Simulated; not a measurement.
# F6SnCu, PBEsol: a self-consistent calculation at fixed positions

Program: an electronic-structure code (development build), plane waves with its own PAW datasets. The cell matches entry 8103869 of the Crystallography Open Database, at 0.992 times its volume per atom.

## Input

Lengths are in Å, energies in eV and positions fractional. Keys for the starting density, mixing and convergence are left out.

```yaml
crystal:
  lattice:
    - [5.48894041, 0.0, 0.0]
    - [-2.25848503, 4.56369038, 0.0]
    - [-0.2308088, -3.06140839, 4.25821284]
  atoms:
    - { symbol: F, position: [0.748, 0.118, 0.871] }
    - { symbol: F, position: [0.252, 0.882, 0.129] }
    - { symbol: F, position: [0.737, 0.876, 0.266] }
    - { symbol: F, position: [0.263, 0.124, 0.734] }
    - { symbol: Sn, position: [0.5, 0.0, 0.5] }
    - { symbol: Cu, position: [0.0, 0.0, 0.0] }
    - { symbol: F, position: [0.25, 0.497, 0.364] }
    - { symbol: F, position: [0.75, 0.503, 0.636] }
kpoints:
  mp_grid: { grid: [4, 5, 4], shift: [0.0, 0.0, 0.0] }
magnetization:
  spin_polarized: false
scf:
  occupations: { method: fermi_dirac }
  lower_state_search: "off"
hamiltonian:
  pseudopotentials: { kind: paw }
  xc: pbesol
basis:
  ecutwfc: 420
```

## Result

- Free energy: -17340.8270 eV per cell, -2167.6034 eV per atom (its zero depends on the PAW datasets)
- Energy extrapolated to zero smearing: -17340.7397 eV per cell
- Valence electrons: 75
- k-points at the start of the run: 42
- Spin: not polarised

Electrons near each atom are the smooth valence density's integral over a sphere (radii in Å: F 0.96, Sn 1.40, Cu 1.40). The spheres may overlap, only waves up to 11 Å⁻¹ are summed, and the values aren't ionic charges.

| Atom | Electrons |
|---|---|
| F 1 | 6.73 |
| F 2 | 6.73 |
| F 3 | 6.73 |
| F 4 | 6.73 |
| Sn 5 | 13.10 |
| Cu 6 | 18.78 |
| F 7 | 6.73 |
| F 8 | 6.73 |

Long-wave Fourier components of the smooth valence density, as its integral over the cell times exp(-iG·r), in electrons:

| h k l | d, Å | Re | Im |
|---|---|---|---|
| 1 0 0 | 4.618 | 4.87 | 0.00 |
| 0 1 -1 | 4.304 | 5.09 | 0.00 |
| 0 0 1 | 4.258 | 5.29 | 0.00 |
| 1 -1 0 | 4.200 | 5.90 | 0.00 |
| 1 0 -1 | 3.864 | 31.0 | 0.00 |
| 0 1 0 | 3.705 | 30.1 | 0.00 |
| 1 -1 1 | 3.703 | 30.0 | 0.00 |
| 1 1 -1 | 2.786 | 18.1 | 0.00 |
| 2 -1 0 | 2.728 | 15.6 | 0.00 |
| 1 0 1 | 2.700 | 16.0 | 0.00 |
| 0 1 -2 | 2.622 | 9.13 | 0.00 |
| 1 -1 -1 | 2.576 | 5.15 | 0.00 |
| 1 -2 1 | 2.545 | 5.76 | 0.00 |
| 2 0 -1 | 2.407 | 8.29 | 0.00 |

This state isn't known to be the ground state.
